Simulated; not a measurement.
# Cd2Zn2S4Cs2, a composed functional: a self-consistent calculation at fixed positions

Program: an electronic-structure code (development build), plane waves with its own PAW datasets. The cell is a known structure type with other elements put in, then strained and with its atoms displaced. It was generated, and needn't be a real material.

## Input

Lengths are in Å, energies in eV and positions fractional. Keys for the starting density, mixing and convergence are left out.

```yaml
crystal:
  lattice:
    - [6.593955, -0.022561, -0.055194]
    - [3.321061, -7.028854, -0.03748]
    - [0.050613, -0.008491, -5.964549]
  atoms:
    - { symbol: Cd, position: [0.789347, 0.995135, 0.503821] }
    - { symbol: Cd, position: [0.264436, 0.013609, 0.51732] }
    - { symbol: Zn, position: [0.483746, 0.990994, 0.974147] }
    - { symbol: Zn, position: [0.028013, 0.98315, 0.967276] }
    - { symbol: S, position: [0.608313, 0.773278, 0.697629] }
    - { symbol: S, position: [0.870735, 0.232627, 0.703441] }
    - { symbol: S, position: [0.366435, 0.225037, 0.273177] }
    - { symbol: S, position: [0.063861, 0.812957, 0.306619] }
    - { symbol: Cs, position: [0.231123, 0.525619, 0.78668] }
    - { symbol: Cs, position: [0.744207, 0.497052, 0.207079] }
kpoints:
  mp_grid: { grid: [3, 3, 3], shift: [0.5, 0.5, 0.0] }
magnetization:
  spin_polarized: false
scf:
  occupations: { method: gaussian, width: 0.03 }
  lower_state_search: "off"
hamiltonian:
  pseudopotentials: { kind: paw }
  xc: { exchange: { rpbe: 0.39, pbe: 0.61 }, correlation: lda }
basis:
  ecutwfc: 420
```

## Result

- Free energy: -38494.2387 eV per cell, -3849.4239 eV per atom (its zero depends on the PAW datasets)
- Energy extrapolated to zero smearing: -38494.2370 eV per cell
- Valence electrons: 106
- k-points at the start of the run: 14
- Spin: not polarised

Electrons near each atom are the smooth valence density's integral over a sphere (radii in Å: Cd 1.40, Zn 1.40, S 1.32, Cs 1.40). The spheres may overlap, only waves up to 11 Å⁻¹ are summed, and the values aren't ionic charges.

| Atom | Electrons |
|---|---|
| Cd 1 | 19.07 |
| Cd 2 | 18.79 |
| Zn 3 | 11.20 |
| Zn 4 | 11.24 |
| S 5 | 5.41 |
| S 6 | 5.41 |
| S 7 | 5.33 |
| S 8 | 5.64 |
| Cs 9 | 6.72 |
| Cs 10 | 6.72 |

Long-wave Fourier components of the smooth valence density, as its integral over the cell times exp(-iG·r), in electrons:

| h k l | d, Å | Re | Im |
|---|---|---|---|
| 0 1 0 | 7.017 | 48.7 | 1.43 |
| 1 1 0 | 5.983 | 1.21 | -2.84 |
| 0 0 1 | 5.964 | -16.6 | 6.30 |
| 1 0 0 | 5.952 | 4.05 | -2.42 |
| 0 1 1 | 4.551 | -18.3 | 6.46 |
| 0 1 -1 | 4.538 | -15.2 | -2.92 |
| 1 1 1 | 4.259 | 1.20 | -1.01 |
| 1 0 1 | 4.243 | -1.68 | -3.05 |
| 1 1 -1 | 4.190 | -3.12 | -3.33 |
| 1 0 -1 | 4.184 | -4.79 | -2.92 |
| 1 2 0 | 3.828 | -1.78 | -0.80 |
| 1 -1 0 | 3.803 | 4.43 | -4.62 |
| 0 2 0 | 3.509 | 42.7 | 1.96 |
| 2 1 0 | 3.297 | 9.85 | 13.5 |

This state isn't known to be the ground state.
